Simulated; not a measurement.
# SnBr6K2, PBE: a self-consistent calculation at fixed positions

Program: an electronic-structure code (development build), plane waves with its own PAW datasets. The cell is a known structure type with other elements put in, then strained and with its atoms displaced. It was generated, and needn't be a real material.

## Input

Lengths are in Å, energies in eV and positions fractional. Keys for the starting density, mixing and convergence are left out.

```yaml
crystal:
  lattice:
    - [-0.128789, 5.571275, 5.328938]
    - [5.172819, 0.042353, 5.157796]
    - [5.24301, 5.470325, -0.027838]
  atoms:
    - { symbol: Sn, position: [0.996466, 0.043921, 0.943299] }
    - { symbol: Br, position: [0.78746, 0.228739, 0.242215] }
    - { symbol: Br, position: [0.227981, 0.74972, 0.227399] }
    - { symbol: Br, position: [0.243266, 0.755167, 0.736067] }
    - { symbol: Br, position: [0.779961, 0.241313, 0.752099] }
    - { symbol: Br, position: [0.265768, 0.250254, 0.749983] }
    - { symbol: Br, position: [0.748656, 0.807878, 0.229023] }
    - { symbol: K, position: [0.2531, 0.218839, 0.250641] }
    - { symbol: K, position: [0.726987, 0.762099, 0.781872] }
kpoints:
  mp_grid: { grid: [3, 3, 3], shift: [0.0, 0.0, 0.0] }
magnetization:
  spin_polarized: false
scf:
  occupations: { method: fermi_dirac }
  lower_state_search: "off"
hamiltonian:
  pseudopotentials: { kind: paw }
  xc: pbe
basis:
  ecutwfc: 420
```

## Result

- Free energy: -25808.1799 eV per cell, -2867.5755 eV per atom (its zero depends on the PAW datasets)
- Energy extrapolated to zero smearing: -25808.1797 eV per cell
- Valence electrons: 74
- k-points at the start of the run: 14
- Spin: not polarised

Electrons near each atom are the smooth valence density's integral over a sphere (radii in Å: Sn 1.40, Br 1.40, K 1.40). The spheres may overlap, only waves up to 11 Å⁻¹ are summed, and the values aren't ionic charges.

| Atom | Electrons |
|---|---|
| Sn 1 | 12.42 |
| Br 2 | 6.11 |
| Br 3 | 6.06 |
| Br 4 | 6.08 |
| Br 5 | 6.28 |
| Br 6 | 6.10 |
| Br 7 | 6.12 |
| K 8 | 7.78 |
| K 9 | 7.77 |

Long-wave Fourier components of the smooth valence density, as its integral over the cell times exp(-iG·r), in electrons:

| h k l | d, Å | Re | Im |
|---|---|---|---|
| 1 0 0 | 6.321 | 13.5 | -0.10 |
| 0 0 1 | 6.168 | 14.0 | 3.77 |
| 1 1 1 | 6.116 | 11.7 | 1.05 |
| 0 1 0 | 6.053 | 16.6 | -3.18 |
| 1 0 1 | 5.498 | 7.27 | 4.30 |
| 0 1 1 | 5.269 | 7.89 | 0.01 |
| 1 1 0 | 5.253 | 7.67 | -2.62 |
| 2 1 1 | 3.849 | 13.7 | 2.98 |
| 1 -1 0 | 3.824 | 12.7 | 5.54 |
| 1 0 -1 | 3.792 | 12.5 | 0.32 |
| 1 1 2 | 3.785 | 12.3 | 0.79 |
| 0 1 -1 | 3.749 | 11.8 | -1.66 |
| 1 2 1 | 3.652 | 13.0 | 2.01 |
| 2 0 1 | 3.335 | 6.83 | 3.19 |

This state isn't known to be the ground state.
